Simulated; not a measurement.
# C4N8Hg4, LDA: a self-consistent calculation at fixed positions

Program: an electronic-structure code (development build), plane waves with its own PAW datasets. The cell is strained, with displaced atoms. It was generated, and needn't be a real material.

## Input

Lengths are in Å, energies in eV and positions fractional. Keys for the starting density, mixing and convergence are left out.

```yaml
crystal:
  lattice:
    - [6.987515, -0.055118, 0.240627]
    - [-0.056144, 7.072228, 0.04918]
    - [-2.052146, 0.053552, 5.156725]
  atoms:
    - { symbol: C, position: [0.230307, 0.110967, 0.425334] }
    - { symbol: C, position: [0.262603, 0.608521, 0.565252] }
    - { symbol: C, position: [0.761455, 0.881305, 0.562486] }
    - { symbol: C, position: [0.728994, 0.382896, 0.425853] }
    - { symbol: "N", position: [0.215231, 0.131119, 0.180917] }
    - { symbol: "N", position: [0.279422, 0.627571, 0.813078] }
    - { symbol: "N", position: [0.781609, 0.869095, 0.80633] }
    - { symbol: "N", position: [0.712171, 0.369351, 0.190149] }
    - { symbol: "N", position: [0.307539, 0.118904, 0.664667] }
    - { symbol: "N", position: [0.196787, 0.60338, 0.334949] }
    - { symbol: "N", position: [0.701046, 0.876997, 0.342083] }
    - { symbol: "N", position: [0.79733, 0.38371, 0.666323] }
    - { symbol: Hg, position: [0.756939, 0.141965, 0.002301] }
    - { symbol: Hg, position: [0.732109, 0.636968, 0.999906] }
    - { symbol: Hg, position: [0.243482, 0.867408, 0.993054] }
    - { symbol: Hg, position: [0.260621, 0.383168, 0.997755] }
kpoints:
  mp_grid: { grid: [3, 3, 4], shift: [0.0, 0.0, 0.5] }
magnetization:
  spin_polarized: false
scf:
  occupations: { method: cold, width: 0.0528 }
  lower_state_search: "off"
hamiltonian:
  pseudopotentials: { kind: paw }
  xc: lda
basis:
  ecutwfc: 420
```

## Result

- Free energy: -58042.3388 eV per cell, -3627.6462 eV per atom (its zero depends on the PAW datasets)
- Energy extrapolated to zero smearing: -58042.3388 eV per cell
- Valence electrons: 136
- k-points at the start of the run: 18
- Spin: not polarised

Electrons near each atom are the smooth valence density's integral over a sphere (radii in Å: C 1.06, N 1.02, Hg 1.40). The spheres may overlap, only waves up to 11 Å⁻¹ are summed, and the values aren't ionic charges.

| Atom | Electrons |
|---|---|
| C 1 | 4.80 |
| C 2 | 4.92 |
| C 3 | 5.22 |
| C 4 | 4.95 |
| N 5 | 5.12 |
| N 6 | 5.20 |
| N 7 | 5.17 |
| N 8 | 5.28 |
| N 9 | 5.07 |
| N 10 | 5.20 |
| N 11 | 5.33 |
| N 12 | 5.08 |
| Hg 13 | 18.57 |
| Hg 14 | 18.61 |
| Hg 15 | 18.57 |
| Hg 16 | 18.67 |

Long-wave Fourier components of the smooth valence density, as the integral over the cell of the density times exp(-iG·r), in electrons:

| h k l | d, Å | Re | Im |
|---|---|---|---|
| 0 1 0 | 7.071 | -2.25 | 0.60 |
| 1 0 0 | 6.581 | -1.91 | 0.06 |
| 0 0 1 | 5.224 | 53.1 | 0.62 |
| 1 0 -1 | 4.994 | -2.41 | -0.51 |
| 1 -1 0 | 4.841 | 1.11 | 1.53 |
| 1 1 0 | 4.794 | 3.05 | 0.64 |
| 0 1 1 | 4.231 | -6.61 | 0.84 |
| 0 1 -1 | 4.173 | 3.88 | 0.09 |
| 1 -1 -1 | 4.121 | 6.05 | 1.57 |
| 1 1 -1 | 4.038 | 9.86 | -0.44 |
| 1 0 1 | 3.550 | -0.23 | -0.73 |
| 0 2 0 | 3.535 | -2.66 | 0.59 |
| 2 0 -1 | 3.338 | -30.2 | -0.33 |
| 2 0 0 | 3.291 | -86.4 | -2.01 |

This state isn't known to be the ground state.
